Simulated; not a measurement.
# Ni2MnSb, a composed functional: a self-consistent calculation at fixed positions

Program: an electronic-structure code (development build), plane waves with its own PAW datasets. The cell matches entry 1538636 of the Crystallography Open Database, at 0.999 times its volume per atom.

## Input

Lengths are in Å, energies in eV and positions fractional. Keys for the starting density, mixing and convergence are left out.

```yaml
crystal:
  lattice:
    - [0.0, 3.01213677, 3.01213677]
    - [3.01213677, 0.0, 3.01213677]
    - [3.01213677, 3.01213677, 0.0]
  atoms:
    - { symbol: Ni, position: [0.25, 0.25, 0.25] }
    - { symbol: Ni, position: [0.75, 0.75, 0.75] }
    - { symbol: Mn, position: [0.0, 0.0, 0.0] }
    - { symbol: Sb, position: [0.5, 0.5, 0.5] }
kpoints:
  mp_grid: { grid: [5, 5, 5], shift: [0.0, 0.0, 0.0] }
magnetization:
  spin_polarized: false
scf:
  occupations: { method: fermi_dirac }
  lower_state_search: "off"
hamiltonian:
  pseudopotentials: { kind: paw }
  xc:
    exchange: { pbe: { weight: 1.0, kappa: 1.006, mu: 0.2505 } }
    correlation: lyp
basis:
  ecutwfc: 420
```

## Result

- Free energy: -22131.4862 eV per cell, -5532.8715 eV per atom (its zero depends on the PAW datasets)
- Energy extrapolated to zero smearing: -22131.3482 eV per cell
- Valence electrons: 66
- k-points at the start of the run: 10
- Spin: not polarised

Electrons near each atom are the smooth valence density's integral over a sphere (radii in Å: Ni 1.38, Mn 1.40, Sb 1.40). The spheres may overlap, only waves up to 11 Å⁻¹ are summed, and the values aren't ionic charges.

| Atom | Electrons |
|---|---|
| Ni 1 | 17.87 |
| Ni 2 | 17.87 |
| Mn 3 | 14.59 |
| Sb 4 | 13.44 |

Long-wave Fourier components of the smooth valence density, as its integral over the cell times exp(-iG·r), in electrons:

| h k l | d, Å | Re | Im |
|---|---|---|---|
| 0 0 1 | 3.478 | 1.44 | 0.00 |
| 0 1 0 | 3.478 | 1.44 | 0.00 |
| 1 0 0 | 3.478 | 1.44 | 0.00 |
| 1 1 1 | 3.478 | 1.44 | 0.00 |
| 0 1 1 | 3.012 | -8.02 | 0.00 |
| 1 0 1 | 3.012 | -8.02 | 0.00 |
| 1 1 0 | 3.012 | -8.02 | 0.00 |
| 0 1 -1 | 2.130 | 36.4 | 0.00 |
| 1 0 -1 | 2.130 | 36.4 | 0.00 |
| 1 1 2 | 2.130 | 36.4 | 0.00 |
| 1 2 1 | 2.130 | 36.4 | 0.00 |
| 1 -1 0 | 2.130 | 36.4 | 0.00 |
| 2 1 1 | 2.130 | 36.4 | 0.00 |
| 0 1 2 | 1.816 | 1.59 | 0.00 |

This state isn't known to be the ground state.
